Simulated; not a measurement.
# La2Mn2O6, a composed functional +U: a self-consistent calculation at fixed positions

Program: an electronic-structure code (development build), plane waves with its own PAW datasets. The cell is a known structure type with other elements put in, then strained and with its atoms displaced. It was generated, and needn't be a real material.

## Input

Lengths are in Å, energies in eV and positions fractional. Keys for the starting density, mixing and convergence are left out.

```yaml
crystal:
  lattice:
    - [3.718914, 0.013054, 0.048288]
    - [1.870757, 3.280831, 0.001139]
    - [0.151026, -0.083083, 11.90613]
  atoms:
    - { symbol: La, position: [0.051738, 0.007032, 0.995537] }
    - { symbol: La, position: [0.982502, 0.990021, 0.517598] }
    - { symbol: Mn, position: [0.651348, 0.641571, 0.235828] }
    - { symbol: Mn, position: [0.359068, 0.360637, 0.746299] }
    - { symbol: O, position: [0.026839, 0.039969, 0.246823] }
    - { symbol: O, position: [0.997896, 0.97783, 0.74532] }
    - { symbol: O, position: [0.658428, 0.67404, 0.085139] }
    - { symbol: O, position: [0.319588, 0.41129, 0.581] }
    - { symbol: O, position: [0.636581, 0.685003, 0.41229] }
    - { symbol: O, position: [0.291111, 0.341271, 0.919191] }
kpoints:
  mp_grid: { grid: [6, 6, 2], shift: [0.0, 0.5, 0.0] }
magnetization:
  spin_polarized: false
scf:
  occupations: { method: fermi_dirac, width: 0.0131 }
  lower_state_search: "off"
hamiltonian:
  pseudopotentials: { kind: paw }
  xc:
    exchange: { pbe: { weight: 1.0, kappa: 0.618, mu: 0.1993 } }
    correlation: pbe
  hubbard:
    projectors: all-electron-ortho-atomic
    sites: [{ species: La, l: d, u_eff: 1.88 }]
basis:
  ecutwfc: 420
```

## Result

- Free energy: -23621.2030 eV per cell, -2362.1203 eV per atom (its zero depends on the PAW datasets)
- Energy extrapolated to zero smearing: -23621.1954 eV per cell
- Valence electrons: 88
- k-points at the start of the run: 36
- Spin: not polarised

Electrons near each atom are the smooth valence density's integral over a sphere (radii in Å: La 1.40, Mn 1.40, O 0.95). The spheres may overlap, only waves up to 11 Å⁻¹ are summed, and the values aren't ionic charges.

| Atom | Electrons |
|---|---|
| La 1 | 8.49 |
| La 2 | 8.48 |
| Mn 3 | 14.77 |
| Mn 4 | 14.50 |
| O 5 | 5.50 |
| O 6 | 5.53 |
| O 7 | 5.77 |
| O 8 | 5.81 |
| O 9 | 5.61 |
| O 10 | 5.76 |

Eigenvalues of the Hubbard occupation matrices (for one spin):

- La 1 5d: 0.11 0.13 0.14 0.21 0.23
- La 2 5d: 0.11 0.12 0.14 0.20 0.23

Long-wave Fourier components of the smooth valence density, as its integral over the cell times exp(-iG·r), in electrons:

| h k l | d, Å | Re | Im |
|---|---|---|---|
| 0 0 1 | 11.902 | 0.97 | 1.08 |
| 0 0 2 | 5.951 | -10.3 | -4.69 |
| 0 0 3 | 3.967 | -1.55 | 2.00 |
| 0 1 0 | 3.274 | -5.88 | 1.65 |
| 1 1 0 | 3.243 | 4.72 | -1.96 |
| 1 0 0 | 3.223 | -3.68 | -2.66 |
| 0 1 -1 | 3.168 | -21.5 | -0.38 |
| 0 1 1 | 3.145 | 22.5 | -1.50 |
| 1 1 1 | 3.141 | -34.3 | -2.26 |
| 1 0 1 | 3.134 | 24.5 | 0.59 |
| 1 1 -1 | 3.117 | 28.2 | -6.62 |
| 1 0 -1 | 3.088 | -23.3 | -2.21 |
| 0 0 4 | 2.976 | 27.1 | 3.97 |
| 0 1 -2 | 2.886 | 4.62 | -0.60 |

This state isn't known to be the ground state.
